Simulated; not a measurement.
# AuOBe3, r2SCAN with spin-orbit coupling: a self-consistent calculation at fixed positions

Program: an electronic-structure code (development build), plane waves with its own PAW datasets. The cell is a known structure type with other elements put in, then strained and with its atoms displaced. It was generated, and needn't be a real material.

## Input

Lengths are in Å, energies in eV and positions fractional. Keys for the starting density, mixing and convergence are left out.

```yaml
crystal:
  lattice:
    - [3.763982, -0.011735, -0.006771]
    - [-0.011735, 3.745853, 0.007058]
    - [-0.006771, 0.007058, 3.757578]
  atoms:
    - { symbol: Au, position: [0.980277, 0.017506, 0.997284] }
    - { symbol: O, position: [0.496423, 0.515469, 0.545034] }
    - { symbol: Be, position: [0.509744, 0.47025, 0.036482] }
    - { symbol: Be, position: [0.013386, 0.503051, 0.49653] }
    - { symbol: Be, position: [0.503821, 0.015421, 0.460536] }
kpoints:
  mp_grid: { grid: [5, 5, 5], shift: [0.0, 0.0, 0.0] }
magnetization:
  noncollinear: true
  spin_orbit: true
scf:
  occupations: { method: fermi_dirac }
hamiltonian:
  pseudopotentials: { kind: paw_fr }
  xc: r2scan
basis:
  ecutwfc: 500
```

## Result

- Free energy: -13987.1715 eV per cell, -2797.4343 eV per atom (its zero depends on the PAW datasets)
- Energy extrapolated to zero smearing: -13987.1517 eV per cell
- Valence electrons: 31
- k-points at the start of the run: 63
- Spin: spinor wavefunctions, with every site's spin moment under 0.01 μB

Electrons near each atom are the smooth valence density's integral over a sphere (radii in Å: Au 1.40, O 0.95, Be 1.31). The spheres may overlap, only waves up to 11 Å⁻¹ are summed, and the values aren't ionic charges.

| Atom | Electrons |
|---|---|
| Au 1 | 18.04 |
| O 2 | 5.78 |
| Be 3 | 2.08 |
| Be 4 | 2.03 |
| Be 5 | 2.04 |

Long-wave Fourier components of the smooth valence density, as its integral over the cell times exp(-iG·r), in electrons:

| h k l | d, Å | Re | Im |
|---|---|---|---|
| 1 0 0 | 3.764 | 8.00 | 1.62 |
| 0 0 1 | 3.757 | 8.32 | 1.16 |
| 0 1 0 | 3.746 | 8.05 | -1.30 |
| 1 0 -1 | 2.664 | 13.9 | 2.25 |
| 1 -1 0 | 2.663 | 13.8 | 2.83 |
| 0 1 1 | 2.658 | 13.7 | -2.59 |
| 1 0 1 | 2.655 | 13.8 | 0.61 |
| 0 1 -1 | 2.648 | 14.0 | -0.58 |
| 1 1 0 | 2.647 | 14.0 | -0.03 |
| 1 -1 -1 | 2.178 | 4.82 | 0.27 |
| 1 -1 1 | 2.168 | 4.42 | 2.51 |
| 1 1 1 | 2.164 | 4.88 | 1.47 |
| 1 1 -1 | 2.164 | 4.70 | -0.78 |
| 2 0 0 | 1.882 | 8.81 | 1.65 |

This state isn't known to be the ground state.
